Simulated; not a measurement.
# In2Eu2, PBE: a self-consistent calculation at fixed positions

Program: an electronic-structure code (development build), plane waves with its own PAW datasets. The cell is a known structure type with other elements put in, at an estimated volume. It was generated, and needn't be a real material.

## Input

Lengths are in Å, energies in eV and positions fractional. Keys for the starting density, mixing and convergence are left out.

```yaml
crystal:
  lattice:
    - [4.22234264, 0.0, 0.0]
    - [-2.11117132, 3.65665832, 0.0]
    - [0.0, 0.0, 6.80379181]
  atoms:
    - { symbol: In, position: [0.3333, 0.6667, 0.0], spin: 0.0 }
    - { symbol: In, position: [0.6666, 0.3333, 0.5], spin: 0.0 }
    - { symbol: Eu, position: [0.3333, 0.6667, 0.375], spin: 7.0 }
    - { symbol: Eu, position: [0.6666, 0.3333, 0.875], spin: -7.0 }
kpoints:
  mp_grid: { grid: [5, 5, 3], shift: [0.0, 0.0, 0.5] }
magnetization:
  spin_polarized: true
scf:
  occupations: { method: fermi_dirac }
hamiltonian:
  pseudopotentials: { kind: paw }
  xc: pbe
basis:
  ecutwfc: 420
```

## Result

- Free energy: -28720.7950 eV per cell, -7180.1988 eV per atom (its zero depends on the PAW datasets)
- Energy extrapolated to zero smearing: -28720.6986 eV per cell
- Valence electrons: 60
- k-points at the start of the run: 24
- Spin: collinear
- Total spin moment of the cell: about 0.0 μB

Electrons near each atom are the smooth valence density's integral over a sphere (radii in Å: In 1.40, Eu 1.40). The spheres may overlap, only waves up to 11 Å⁻¹ are summed, and the values aren't ionic charges. The spin moments are the program's own, from other spheres that don't overlap.

| Atom | Electrons | Spin moment, μB |
|---|---|---|
| In 1 | 12.00 | -0.04 |
| In 2 | 12.00 | 0.04 |
| Eu 3 | 15.27 | 6.58 |
| Eu 4 | 15.27 | -6.58 |

Long-wave Fourier components of the smooth valence density, as its integral over the cell times exp(-iG·r), in electrons:

| h k l | d, Å | Re | Im |
|---|---|---|---|
| 0 1 0 | 3.657 | -20.1 | 0.00 |
| 1 0 0 | 3.657 | -20.1 | 0.00 |
| 1 -1 0 | 3.657 | -20.1 | 0.00 |
| 0 0 2 | 3.402 | 16.7 | 21.3 |
| 0 1 1 | 3.221 | 12.6 | 1.28 |
| 0 1 -1 | 3.221 | -12.6 | 1.28 |
| 1 0 1 | 3.221 | -12.6 | -1.28 |
| 1 0 -1 | 3.221 | 12.6 | -1.27 |
| 1 -1 1 | 3.221 | 12.6 | 1.28 |
| 1 -1 -1 | 3.221 | -12.6 | 1.27 |
| 0 1 2 | 2.491 | -6.18 | -8.11 |
| 0 1 -2 | 2.491 | -6.18 | 8.11 |
| 1 0 2 | 2.491 | -6.18 | -8.12 |
| 1 0 -2 | 2.491 | -6.19 | 8.11 |

This state isn't known to be the ground state.
